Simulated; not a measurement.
# O3PbTi, HSE06: a self-consistent calculation at fixed positions

Program: an electronic-structure code (development build), plane waves with its own PAW datasets. The cell matches entry 1521255 of the Crystallography Open Database, at 1.000 times its volume per atom.

## Input

Lengths are in Å, energies in eV and positions fractional. Keys for the starting density, mixing and convergence are left out.

```yaml
crystal:
  lattice:
    - [3.9039, 0.0, 0.0]
    - [0.0, 3.9039, 0.0]
    - [0.0, 0.0, 4.1348]
  atoms:
    - { symbol: O, position: [0.5, 0.0, 0.613] }
    - { symbol: O, position: [0.0, 0.5, 0.613] }
    - { symbol: O, position: [0.5, 0.5, 0.1339] }
    - { symbol: Pb, position: [0.0, 0.0, 0.0] }
    - { symbol: Ti, position: [0.5, 0.5, 0.5281], spin: 1.0 }
kpoints:
  mp_grid: { grid: [3, 3, 3], shift: [0, 0, 0] }
magnetization:
  spin_polarized: true
scf:
  occupations: { method: gaussian, width: 0.0172 }
hamiltonian:
  pseudopotentials: { kind: paw }
  xc: hse06
basis:
  ecutwfc: 420
```

## Result

The hybrid ran on the mesh above. Its free energy and density were then corrected to a 5×5×4 mesh, by adding the change that a PBE run showed between the two meshes.

- Free energy: -16114.7071 eV per cell, -3222.9414 eV per atom (its zero depends on the PAW datasets)
- Valence electrons: 44
- k-points at the start of the run: 6
- Spin: collinear, with every site's spin moment under 0.01 μB

Electrons near each atom are the smooth valence density's integral over a sphere (radii in Å: O 0.95, Pb 1.40, Ti 1.40). The spheres may overlap, only waves up to 11 Å⁻¹ are summed, and the values aren't ionic charges.

| Atom | Electrons |
|---|---|
| O 1 | 5.75 |
| O 2 | 5.75 |
| O 3 | 5.85 |
| Pb 4 | 11.80 |
| Ti 5 | 12.46 |

Long-wave Fourier components of the smooth valence density, as its integral over the cell times exp(-iG·r), in electrons:

| h k l | d, Å | Re | Im |
|---|---|---|---|
| 0 0 1 | 4.135 | -3.50 | 4.42 |
| 0 1 0 | 3.904 | -4.31 | 0.00 |
| 1 0 0 | 3.904 | -4.31 | 0.00 |
| 0 1 1 | 2.839 | 10.9 | 2.04 |
| 0 1 -1 | 2.839 | 10.9 | -2.04 |
| 1 0 1 | 2.839 | 10.9 | 2.04 |
| 1 0 -1 | 2.839 | 10.9 | -2.04 |
| 1 1 0 | 2.760 | 9.18 | 0.00 |
| 1 -1 0 | 2.760 | 9.18 | 0.00 |
| 1 1 1 | 2.296 | 7.77 | -6.52 |
| 1 1 -1 | 2.296 | 7.77 | 6.52 |
| 1 -1 1 | 2.296 | 7.77 | -6.52 |
| 1 -1 -1 | 2.296 | 7.77 | 6.52 |
| 0 0 2 | 2.067 | 9.73 | -11.2 |

This state isn't known to be the ground state. A hybrid can settle in a wrong state on a partly filled d or f shell, so these values are doubtful.
